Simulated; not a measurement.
# Sr6Ga2N6, PBE: a self-consistent calculation at fixed positions

Program: an electronic-structure code (development build), plane waves with its own PAW datasets. The cell matches entry 4313275 of the Crystallography Open Database, at 1.045 times its volume per atom.

## Input

Lengths are in Å, energies in eV and positions fractional. Keys for the starting density, mixing and convergence are left out.

```yaml
crystal:
  lattice:
    - [7.696601, 0.0, 0.0]
    - [-3.8483, 6.665455, 0.0]
    - [0.0, 0.0, 5.490323]
  atoms:
    - { symbol: Sr, position: [0.35678, 0.28378, 0.25] }
    - { symbol: Sr, position: [0.073, 0.35678, 0.75] }
    - { symbol: Sr, position: [0.71622, 0.073, 0.25] }
    - { symbol: Sr, position: [0.64322, 0.71622, 0.75] }
    - { symbol: Sr, position: [0.927, 0.64322, 0.25] }
    - { symbol: Sr, position: [0.28378, 0.927, 0.75] }
    - { symbol: Ga, position: [0.3333, 0.6667, 0.25] }
    - { symbol: Ga, position: [0.6666, 0.3333, 0.75] }
    - { symbol: "N", position: [0.0922, 0.3988, 0.25] }
    - { symbol: "N", position: [0.6934, 0.0922, 0.75] }
    - { symbol: "N", position: [0.6012, 0.6934, 0.25] }
    - { symbol: "N", position: [0.9078, 0.6012, 0.75] }
    - { symbol: "N", position: [0.3066, 0.9078, 0.25] }
    - { symbol: "N", position: [0.3988, 0.3066, 0.75] }
kpoints:
  mp_grid: { grid: [3, 3, 4], shift: [0.0, 0.0, 0.0] }
magnetization:
  spin_polarized: false
scf:
  occupations: { method: fermi_dirac }
  lower_state_search: "off"
hamiltonian:
  pseudopotentials: { kind: paw }
  xc: pbe
basis:
  ecutwfc: 420
```

## Result

- Free energy: -31144.0095 eV per cell, -2224.5721 eV per atom (its zero depends on the PAW datasets)
- Energy extrapolated to zero smearing: -31144.0021 eV per cell
- Valence electrons: 116
- k-points at the start of the run: 15
- Spin: not polarised

Electrons near each atom are the smooth valence density's integral over a sphere (radii in Å: Sr 1.40, Ga 1.40, N 1.02). The spheres may overlap, only waves up to 11 Å⁻¹ are summed, and the values aren't ionic charges.

| Atom | Electrons |
|---|---|
| Sr 1 | 8.10 |
| Sr 2 | 8.10 |
| Sr 3 | 8.10 |
| Sr 4 | 8.10 |
| Sr 5 | 8.10 |
| Sr 6 | 8.10 |
| Ga 7 | 12.65 |
| Ga 8 | 12.65 |
| N 9 | 4.70 |
| N 10 | 4.70 |
| N 11 | 4.70 |
| N 12 | 4.70 |
| N 13 | 4.70 |
| N 14 | 4.70 |

Long-wave Fourier components of the smooth valence density, as its integral over the cell times exp(-iG·r), in electrons:

| h k l | d, Å | Re | Im |
|---|---|---|---|
| 0 1 0 | 6.665 | -13.9 | 0.00 |
| 1 0 0 | 6.665 | -13.9 | 0.00 |
| 1 -1 0 | 6.665 | -13.9 | 0.00 |
| 0 1 1 | 4.238 | 17.9 | 0.00 |
| 0 1 -1 | 4.238 | -17.9 | 0.00 |
| 1 0 1 | 4.238 | -17.9 | -0.01 |
| 1 0 -1 | 4.238 | 17.9 | 0.01 |
| 1 -1 1 | 4.238 | 17.9 | 0.01 |
| 1 -1 -1 | 4.238 | -17.9 | -0.01 |
| 1 1 0 | 3.848 | -4.58 | 0.01 |
| 1 -2 0 | 3.848 | -4.58 | 0.01 |
| 2 -1 0 | 3.848 | -4.58 | 0.01 |
| 0 2 0 | 3.333 | -15.5 | 0.00 |
| 2 0 0 | 3.333 | -15.5 | -0.01 |

This state isn't known to be the ground state.
